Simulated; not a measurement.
# Ca3Ga4Ni4, PBE: a self-consistent calculation at fixed positions

Program: an electronic-structure code (development build), plane waves with its own PAW datasets. The cell is a known structure type with other elements put in, then strained and with its atoms displaced. It was generated, and needn't be a real material.

## Input

Lengths are in Å, energies in eV and positions fractional. Keys for the starting density, mixing and convergence are left out.

```yaml
crystal:
  lattice:
    - [-3.525989, 3.677984, 3.696764]
    - [3.537989, -3.589019, 3.619799]
    - [3.568684, 3.631714, -3.607799]
  atoms:
    - { symbol: Ca, position: [0.006166, 0.496552, 0.476893] }
    - { symbol: Ca, position: [0.520989, 0.023792, 0.556967] }
    - { symbol: Ca, position: [0.491142, 0.491369, 0.01111] }
    - { symbol: Ga, position: [0.553768, 0.571644, 0.559629] }
    - { symbol: Ga, position: [0.411806, 0.991514, 0.984168] }
    - { symbol: Ga, position: [0.012079, 0.026841, 0.423331] }
    - { symbol: Ga, position: [0.998412, 0.426846, 0.007896] }
    - { symbol: Ni, position: [0.250584, 0.250181, 0.247532] }
    - { symbol: Ni, position: [0.781957, 0.008266, 0.031504] }
    - { symbol: Ni, position: [0.011204, 0.013199, 0.770987] }
    - { symbol: Ni, position: [0.024535, 0.780458, 0.993906] }
kpoints:
  mp_grid: { grid: [4, 4, 4], shift: [0.0, 0.0, 0.5] }
magnetization:
  spin_polarized: false
scf:
  occupations: { method: cold, width: 0.1175 }
  lower_state_search: "off"
hamiltonian:
  pseudopotentials: { kind: paw }
  xc: pbe
basis:
  ecutwfc: 420
```

## Result

- Free energy: -43944.9204 eV per cell, -3994.9928 eV per atom (its zero depends on the PAW datasets)
- Energy extrapolated to zero smearing: -43944.9212 eV per cell
- Valence electrons: 154
- k-points at the start of the run: 32
- Spin: not polarised

Electrons near each atom are the smooth valence density's integral over a sphere (radii in Å: Ca 1.40, Ga 1.40, Ni 1.38). The spheres may overlap, only waves up to 11 Å⁻¹ are summed, and the values aren't ionic charges.

| Atom | Electrons |
|---|---|
| Ca 1 | 8.57 |
| Ca 2 | 8.53 |
| Ca 3 | 8.51 |
| Ga 4 | 12.47 |
| Ga 5 | 12.33 |
| Ga 6 | 12.35 |
| Ga 7 | 12.36 |
| Ni 8 | 18.24 |
| Ni 9 | 17.96 |
| Ni 10 | 17.94 |
| Ni 11 | 17.93 |

Long-wave Fourier components of the smooth valence density, as its integral over the cell times exp(-iG·r), in electrons:

| h k l | d, Å | Re | Im |
|---|---|---|---|
| 1 0 0 | 5.234 | 30.1 | -6.65 |
| 0 0 1 | 5.125 | 29.3 | -2.19 |
| 0 1 -1 | 5.108 | 32.8 | -1.91 |
| 0 1 0 | 5.105 | 29.7 | -5.65 |
| 1 0 -1 | 5.089 | 28.2 | 0.91 |
| 1 -1 0 | 5.065 | 30.0 | 2.16 |
| 1 1 -1 | 3.658 | -9.25 | 0.37 |
| 1 -1 1 | 3.654 | -8.10 | -6.73 |
| 1 -1 -1 | 3.553 | -16.2 | 0.74 |
| 1 0 1 | 3.008 | 1.99 | 5.75 |
| 1 1 0 | 3.005 | 2.01 | 8.48 |
| 2 0 -1 | 2.986 | -8.73 | -11.1 |
| 2 -1 0 | 2.980 | -10.1 | -9.80 |
| 0 1 -2 | 2.956 | -6.31 | 15.3 |

This state isn't known to be the ground state.
